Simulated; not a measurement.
# YSb, r2SCAN: a self-consistent calculation at fixed positions

Program: an electronic-structure code (development build), plane waves with its own PAW datasets. The cell is a crystal's, with a point defect. It was generated, and needn't be a real material.

## Input

Lengths are in Å, energies in eV and positions fractional. Keys for the starting density, mixing and convergence are left out.

```yaml
crystal:
  lattice:
    - [-0.044334, 3.097243, 3.051667]
    - [2.916581, -0.110461, 3.117793]
    - [2.890832, 3.137621, -0.084712]
  atoms:
    - { symbol: "Y", position: [0.998349, 0.972868, 0.979133] }
    - { symbol: Sb, position: [0.478338, 0.466909, 0.528322] }
kpoints:
  mp_grid: { grid: [5, 5, 5], shift: [0.0, 0.0, 0.5] }
magnetization:
  spin_polarized: false
scf:
  occupations: { method: fermi_dirac, width: 0.0755 }
  lower_state_search: "off"
hamiltonian:
  pseudopotentials: { kind: paw }
  xc: r2scan
basis:
  ecutwfc: 500
```

## Result

- Free energy: -10361.4305 eV per cell, -5180.7152 eV per atom (its zero depends on the PAW datasets)
- Energy extrapolated to zero smearing: -10361.4287 eV per cell
- Valence electrons: 26
- k-points at the start of the run: 63
- Spin: not polarised

Electrons near each atom are the smooth valence density's integral over a sphere (radii in Å: Y 1.40, Sb 1.40). The spheres may overlap, only waves up to 11 Å⁻¹ are summed, and the values aren't ionic charges.

| Atom | Electrons |
|---|---|
| Y 1 | 8.83 |
| Sb 2 | 13.39 |

Long-wave Fourier components of the smooth valence density, as its integral over the cell times exp(-iG·r), in electrons:

| h k l | d, Å | Re | Im |
|---|---|---|---|
| 0 1 0 | 3.617 | -3.92 | -1.07 |
| 0 0 1 | 3.577 | -3.92 | 2.65 |
| 1 0 0 | 3.525 | -3.91 | -1.32 |
| 1 1 1 | 3.455 | -4.12 | 0.21 |
| 1 0 1 | 3.169 | 14.8 | 0.38 |
| 1 1 0 | 3.124 | 14.1 | 4.11 |
| 0 1 1 | 2.925 | 13.4 | 1.72 |
| 0 1 -1 | 2.280 | 9.90 | 2.69 |
| 1 -1 0 | 2.175 | 9.64 | -0.97 |
| 2 1 1 | 2.173 | 9.31 | 2.97 |
| 1 0 -1 | 2.143 | 9.19 | 1.55 |
| 1 2 1 | 2.128 | 8.62 | 3.74 |
| 1 1 2 | 2.125 | 9.11 | 1.30 |
| 1 -1 1 | 1.931 | -2.65 | 1.28 |

This state isn't known to be the ground state.
